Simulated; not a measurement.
# Cr2N4C4S4, PBE +U: a self-consistent calculation at fixed positions

Program: an electronic-structure code (development build), plane waves with its own PAW datasets. The cell is a known structure type with other elements put in, at an estimated volume. It was generated, and needn't be a real material.

## Input

Lengths are in Å, energies in eV and positions fractional. Keys for the starting density, mixing and convergence are left out.

```yaml
crystal:
  lattice:
    - [5.39930248, 1.93432278, 0.0]
    - [7.03912189, -1.93432178, -5.97451708]
    - [1.63981941, 3.86864455, -5.97451708]
  atoms:
    - { symbol: Cr, position: [0.0, 0.0, 0.0] }
    - { symbol: Cr, position: [0.5, 0.5, 0.5] }
    - { symbol: "N", position: [0.3694, 0.3416, 0.4861] }
    - { symbol: "N", position: [0.8694, 0.8416, 0.9861] }
    - { symbol: "N", position: [0.1306, 0.1584, 0.0139] }
    - { symbol: "N", position: [0.6306, 0.6584, 0.5139] }
    - { symbol: C, position: [0.24415, 0.26285, 0.50935] }
    - { symbol: C, position: [0.74415, 0.76285, 0.00935] }
    - { symbol: C, position: [0.25585, 0.23715, 0.99065] }
    - { symbol: C, position: [0.75585, 0.73715, 0.49065] }
    - { symbol: S, position: [0.0746, 0.1768, 0.5511] }
    - { symbol: S, position: [0.5746, 0.6768, 0.0511] }
    - { symbol: S, position: [0.4254, 0.3232, 0.9489] }
    - { symbol: S, position: [0.9254, 0.8232, 0.4489] }
kpoints:
  mp_grid: { grid: [4, 3, 3], shift: [0.0, 0.0, 0.0] }
magnetization:
  spin_polarized: true
scf:
  occupations: { method: fermi_dirac }
hamiltonian:
  pseudopotentials: { kind: paw }
  xc: pbe
  hubbard:
    projectors: all-electron-ortho-atomic
    sites: [{ species: Cr, l: d, u_eff: 2.05 }]
    double_counting: amf
total_charge: 2
basis:
  ecutwfc: 420
```

## Result

- Free energy: -12907.2822 eV per cell, -921.9487 eV per atom (its zero depends on the PAW datasets)
- Energy extrapolated to zero smearing: -12907.2798 eV per cell
- Valence electrons: 86
- k-points at the start of the run: 19
- Spin: collinear
- Total spin moment of the cell: about 6.0 μB

Electrons near each atom are the smooth valence density's integral over a sphere (radii in Å: Cr 1.40, N 1.02, C 1.06, S 1.32). The spheres may overlap, only waves up to 11 Å⁻¹ are summed, and the values aren't ionic charges. The spin moments are the program's own, from other spheres that don't overlap.

| Atom | Electrons | Spin moment, μB |
|---|---|---|
| Cr 1 | 12.80 | 2.49 |
| Cr 2 | 12.80 | 2.49 |
| N 3 | 5.12 | -0.03 |
| N 4 | 5.12 | -0.03 |
| N 5 | 5.12 | -0.03 |
| N 6 | 5.12 | -0.03 |
| C 7 | 4.85 | 0.02 |
| C 8 | 4.85 | 0.02 |
| C 9 | 4.85 | 0.02 |
| C 10 | 4.85 | 0.02 |
| S 11 | 5.89 | -0.01 |
| S 12 | 5.89 | -0.01 |
| S 13 | 5.89 | -0.01 |
| S 14 | 5.89 | -0.01 |

Long-wave Fourier components of the smooth valence density, as its integral over the cell times exp(-iG·r), in electrons:

| h k l | d, Å | Re | Im |
|---|---|---|---|
| 0 1 1 | 5.974 | 32.1 | 0.00 |
| 1 1 0 | 5.207 | 6.32 | 0.00 |
| 1 2 1 | 4.570 | 20.0 | 0.00 |
| 1 0 1 | 3.627 | 20.8 | 0.00 |
| 0 1 -1 | 3.627 | 20.8 | 0.00 |
| 1 0 -1 | 3.494 | 17.5 | 0.00 |
| 1 1 2 | 3.235 | -2.90 | 0.00 |
| 0 2 0 | 3.235 | -2.90 | 0.00 |
| 0 2 2 | 2.987 | -7.07 | 0.00 |
| 1 -1 0 | 2.981 | 48.1 | 0.00 |
| 0 0 2 | 2.981 | 48.1 | 0.00 |
| 1 3 2 | 2.950 | 15.3 | 0.00 |
| 2 3 1 | 2.658 | 19.6 | 0.00 |
| 2 2 0 | 2.603 | 5.72 | 0.00 |

This state isn't known to be the ground state.
